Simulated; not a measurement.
# Ti2O4, PBE: a self-consistent calculation at fixed positions

Program: an electronic-structure code (development build), plane waves with its own PAW datasets. The cell is strained, with displaced atoms. It was generated, and needn't be a real material.

## Input

Lengths are in Å, energies in eV and positions fractional. Keys for the starting density, mixing and convergence are left out.

```yaml
crystal:
  lattice:
    - [-1.9730721, 1.75325015, 4.74605318]
    - [1.91111455, -2.00399981, 4.82109358]
    - [1.95581591, 1.98674363, -4.84572024]
  atoms:
    - { symbol: Ti, position: [0.99845792, 0.99130612, 0.99983723] }
    - { symbol: Ti, position: [0.75415718, 0.24788016, 0.4985431] }
    - { symbol: O, position: [0.17339205, 0.1759676, 0.99661788] }
    - { symbol: O, position: [0.92871621, 0.42033954, 0.49710799] }
    - { symbol: O, position: [0.57806516, 0.07103481, 0.5026816] }
    - { symbol: O, position: [0.81973104, 0.81825405, 0.99514112] }
kpoints:
  mp_grid: { grid: [5, 5, 7], shift: [0.0, 0.5, 0.5] }
magnetization:
  spin_polarized: false
scf:
  occupations: { method: fermi_dirac }
  lower_state_search: "off"
hamiltonian:
  pseudopotentials: { kind: paw }
  xc: pbe
basis:
  ecutwfc: 420
```

## Result

- Free energy: -7272.8438 eV per cell, -1212.1406 eV per atom (its zero depends on the PAW datasets)
- Energy extrapolated to zero smearing: -7272.8437 eV per cell
- Valence electrons: 48
- k-points at the start of the run: 88
- Spin: not polarised

Electrons near each atom are the smooth valence density's integral over a sphere (radii in Å: Ti 1.40, O 0.95). The spheres may overlap, only waves up to 11 Å⁻¹ are summed, and the values aren't ionic charges.

| Atom | Electrons |
|---|---|
| Ti 1 | 12.92 |
| Ti 2 | 13.00 |
| O 3 | 5.88 |
| O 4 | 5.91 |
| O 5 | 5.89 |
| O 6 | 5.92 |

Long-wave Fourier components of the smooth valence density, as its integral over the cell times exp(-iG·r), in electrons:

| h k l | d, Å | Re | Im |
|---|---|---|---|
| 1 1 -1 | 4.778 | -0.14 | 0.72 |
| 1 0 -1 | 3.601 | 12.2 | -12.4 |
| 0 1 0 | 3.568 | 12.6 | -12.1 |
| 0 1 -1 | 3.544 | 12.2 | 12.8 |
| 1 0 0 | 3.419 | 12.5 | 12.4 |
| 1 -1 0 | 2.700 | 0.01 | 0.36 |
| 0 0 1 | 2.674 | 0.00 | 0.13 |
| 1 2 -2 | 2.490 | -2.03 | 2.33 |
| 2 1 -2 | 2.475 | -1.41 | -1.25 |
| 1 2 -1 | 2.443 | -1.30 | -1.15 |
| 2 2 -2 | 2.389 | 7.60 | 0.40 |
| 1 1 -2 | 2.382 | 2.57 | 0.22 |
| 0 2 -1 | 2.380 | 2.57 | 0.45 |
| 2 1 -1 | 2.363 | -1.75 | 1.78 |

This state isn't known to be the ground state.
